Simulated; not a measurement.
# Zn2Na2Sb2, r2SCAN: a self-consistent calculation at fixed positions

Program: an electronic-structure code (development build), plane waves with its own PAW datasets. The cell is strained, with displaced atoms. It was generated, and needn't be a real material.

## Input

Lengths are in Å, energies in eV and positions fractional. Keys for the starting density, mixing and convergence are left out.

```yaml
crystal:
  lattice:
    - [4.460124, 0.019587, 0.030817]
    - [0.019587, 4.44375, -0.018243]
    - [0.051986, -0.030775, 7.414304]
  atoms:
    - { symbol: Zn, position: [0.751452, 0.226568, 0.492949] }
    - { symbol: Zn, position: [0.258295, 0.747175, 0.485937] }
    - { symbol: Na, position: [0.268946, 0.237681, 0.155215] }
    - { symbol: Na, position: [0.725913, 0.738719, 0.840274] }
    - { symbol: Sb, position: [0.249895, 0.256902, 0.716467] }
    - { symbol: Sb, position: [0.741256, 0.72707, 0.294733] }
kpoints:
  mp_grid: { grid: [4, 4, 3], shift: [0.5, 0.5, 0.5] }
magnetization:
  spin_polarized: false
scf:
  occupations: { method: gaussian, width: 0.11 }
  lower_state_search: "off"
hamiltonian:
  pseudopotentials: { kind: paw }
  xc: r2scan
basis:
  ecutwfc: 500
```

## Result

- Free energy: -22629.2312 eV per cell, -3771.5385 eV per atom (its zero depends on the PAW datasets)
- Energy extrapolated to zero smearing: -22629.2312 eV per cell
- Valence electrons: 72
- k-points at the start of the run: 24
- Spin: not polarised

Electrons near each atom are the smooth valence density's integral over a sphere (radii in Å: Zn 1.40, Na 1.40, Sb 1.40). The spheres may overlap, only waves up to 11 Å⁻¹ are summed, and the values aren't ionic charges.

| Atom | Electrons |
|---|---|
| Zn 1 | 11.23 |
| Zn 2 | 11.24 |
| Na 3 | 8.23 |
| Na 4 | 8.21 |
| Sb 5 | 13.20 |
| Sb 6 | 13.31 |

Long-wave Fourier components of the smooth valence density, as the integral over the cell of the density times exp(-iG·r), in electrons:

| h k l | d, Å | Re | Im |
|---|---|---|---|
| 0 0 1 | 7.414 | -19.7 | -1.07 |
| 1 0 0 | 4.460 | -3.10 | -0.04 |
| 0 1 0 | 4.444 | -0.83 | 0.00 |
| 1 0 1 | 3.845 | 7.86 | -0.54 |
| 0 1 -1 | 3.825 | -9.61 | -1.01 |
| 1 0 -1 | 3.798 | -8.72 | -1.34 |
| 0 1 1 | 3.797 | 8.22 | -0.85 |
| 0 0 2 | 3.707 | -5.65 | 3.58 |
| 1 1 0 | 3.162 | -14.5 | -1.76 |
| 1 -1 0 | 3.134 | 14.6 | 0.77 |
| 1 1 1 | 2.913 | -20.0 | -2.44 |
| 1 1 -1 | 2.904 | -18.9 | 0.27 |
| 1 -1 1 | 2.903 | 16.9 | -0.74 |
| 1 0 2 | 2.870 | -18.4 | -0.15 |

This state isn't known to be the ground state.
